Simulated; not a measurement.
# Sm3NIn, PBE: a self-consistent calculation at fixed positions

Program: an electronic-structure code (development build), plane waves with its own PAW datasets. The cell matches entry 1533892 of the Crystallography Open Database, at 1.028 times its volume per atom.

## Input

Lengths are in Å, energies in eV and positions fractional. Keys for the starting density, mixing and convergence are left out.

```yaml
crystal:
  lattice:
    - [4.953483, 0.0, 0.0]
    - [0.0, 4.953483, 0.0]
    - [0.0, 0.0, 4.953483]
  atoms:
    - { symbol: Sm, position: [0.5, 0.5, 0.0] }
    - { symbol: Sm, position: [0.0, 0.5, 0.5] }
    - { symbol: Sm, position: [0.5, 0.0, 0.5] }
    - { symbol: "N", position: [0.5, 0.5, 0.5] }
    - { symbol: In, position: [0.0, 0.0, 0.0] }
kpoints:
  mp_grid: { grid: [4, 4, 4], shift: [0.0, 0.0, 0.0] }
magnetization:
  spin_polarized: false
scf:
  occupations: { method: fermi_dirac }
  lower_state_search: "off"
hamiltonian:
  pseudopotentials: { kind: paw }
  xc: pbe
basis:
  ecutwfc: 420
```

## Result

- Free energy: -30706.4397 eV per cell, -6141.2879 eV per atom (its zero depends on the PAW datasets)
- Energy extrapolated to zero smearing: -30705.3279 eV per cell
- Valence electrons: 66
- k-points at the start of the run: 10
- Spin: not polarised

Electrons near each atom are the smooth valence density's integral over a sphere (radii in Å: Sm 1.40, N 1.02, In 1.40). The spheres may overlap, only waves up to 11 Å⁻¹ are summed, and the values aren't ionic charges.

| Atom | Electrons |
|---|---|
| Sm 1 | 13.76 |
| Sm 2 | 13.76 |
| Sm 3 | 13.76 |
| N 4 | 4.79 |
| In 5 | 11.50 |

Long-wave Fourier components of the smooth valence density, as its integral over the cell times exp(-iG·r), in electrons:

| h k l | d, Å | Re | Im |
|---|---|---|---|
| 0 0 1 | 4.954 | -6.28 | 0.00 |
| 0 1 0 | 4.954 | -6.28 | 0.00 |
| 1 0 0 | 4.954 | -6.28 | 0.00 |
| 0 1 1 | 3.503 | 2.58 | 0.00 |
| 0 1 -1 | 3.503 | 2.58 | 0.00 |
| 1 0 1 | 3.503 | 2.58 | 0.00 |
| 1 0 -1 | 3.503 | 2.58 | 0.00 |
| 1 1 0 | 3.503 | 2.58 | 0.00 |
| 1 -1 0 | 3.503 | 2.58 | 0.00 |
| 1 1 1 | 2.860 | 28.6 | 0.00 |
| 1 1 -1 | 2.860 | 28.6 | 0.00 |
| 1 -1 1 | 2.860 | 28.6 | 0.00 |
| 1 -1 -1 | 2.860 | 28.6 | 0.00 |
| 0 0 2 | 2.477 | 30.1 | 0.00 |

This state isn't known to be the ground state.
